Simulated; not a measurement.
# Ir2Ag2, a composed functional: a self-consistent calculation at fixed positions

Program: an electronic-structure code (development build), plane waves with its own PAW datasets. The cell is a known structure type with other elements put in, then strained and with its atoms displaced. It was generated, and needn't be a real material.

## Input

Lengths are in Å, energies in eV and positions fractional. Keys for the starting density, mixing and convergence are left out.

```yaml
crystal:
  lattice:
    - [4.702183, -0.003909, 0.009208]
    - [-0.002429, 2.922041, -0.000765]
    - [0.009987, -0.001335, 5.12025]
  atoms:
    - { symbol: Ir, position: [0.263738, 0.475522, 0.653987] }
    - { symbol: Ir, position: [0.753744, 0.490973, 0.340175] }
    - { symbol: Ag, position: [0.254283, 0.999106, 0.174702] }
    - { symbol: Ag, position: [0.765037, 0.020631, 0.819214] }
kpoints:
  mp_grid: { grid: [4, 6, 4], shift: [0.5, 0.5, 0.5] }
magnetization:
  spin_polarized: false
scf:
  occupations: { method: gaussian, width: 0.0392 }
  lower_state_search: "off"
hamiltonian:
  pseudopotentials: { kind: paw }
  xc: { exchange: { slater: 0.44, rpbe: 0.56 }, correlation: vwn5 }
basis:
  ecutwfc: 420
```

## Result

- Free energy: -38880.1340 eV per cell, -9720.0335 eV per atom (its zero depends on the PAW datasets)
- Energy extrapolated to zero smearing: -38880.1309 eV per cell
- Valence electrons: 72
- k-points at the start of the run: 48
- Spin: not polarised

Electrons near each atom are the smooth valence density's integral over a sphere (radii in Å: Ir 1.40, Ag 1.40). The spheres may overlap, only waves up to 11 Å⁻¹ are summed, and the values aren't ionic charges.

| Atom | Electrons |
|---|---|
| Ir 1 | 15.69 |
| Ir 2 | 15.69 |
| Ag 3 | 18.12 |
| Ag 4 | 18.13 |

Long-wave Fourier components of the smooth valence density, as its integral over the cell times exp(-iG·r), in electrons:

| h k l | d, Å | Re | Im |
|---|---|---|---|
| 0 0 1 | 5.120 | -1.14 | -0.01 |
| 1 0 0 | 4.702 | 0.22 | -0.02 |
| 1 0 1 | 3.470 | -5.33 | 0.32 |
| 1 0 -1 | 3.457 | 6.90 | -0.67 |
| 0 1 0 | 2.922 | 5.48 | -3.57 |
| 0 0 2 | 2.560 | -20.0 | -0.76 |
| 0 1 -1 | 2.538 | 16.6 | 0.06 |
| 0 1 1 | 2.537 | 20.6 | 0.73 |
| 1 -1 0 | 2.484 | 0.54 | -0.20 |
| 1 1 0 | 2.480 | 1.90 | -0.28 |
| 2 0 0 | 2.351 | -34.9 | 4.08 |
| 1 0 2 | 2.252 | -28.3 | 0.58 |
| 1 0 -2 | 2.245 | 27.6 | -2.64 |
| 1 -1 1 | 2.237 | -29.5 | 1.34 |

This state isn't known to be the ground state.
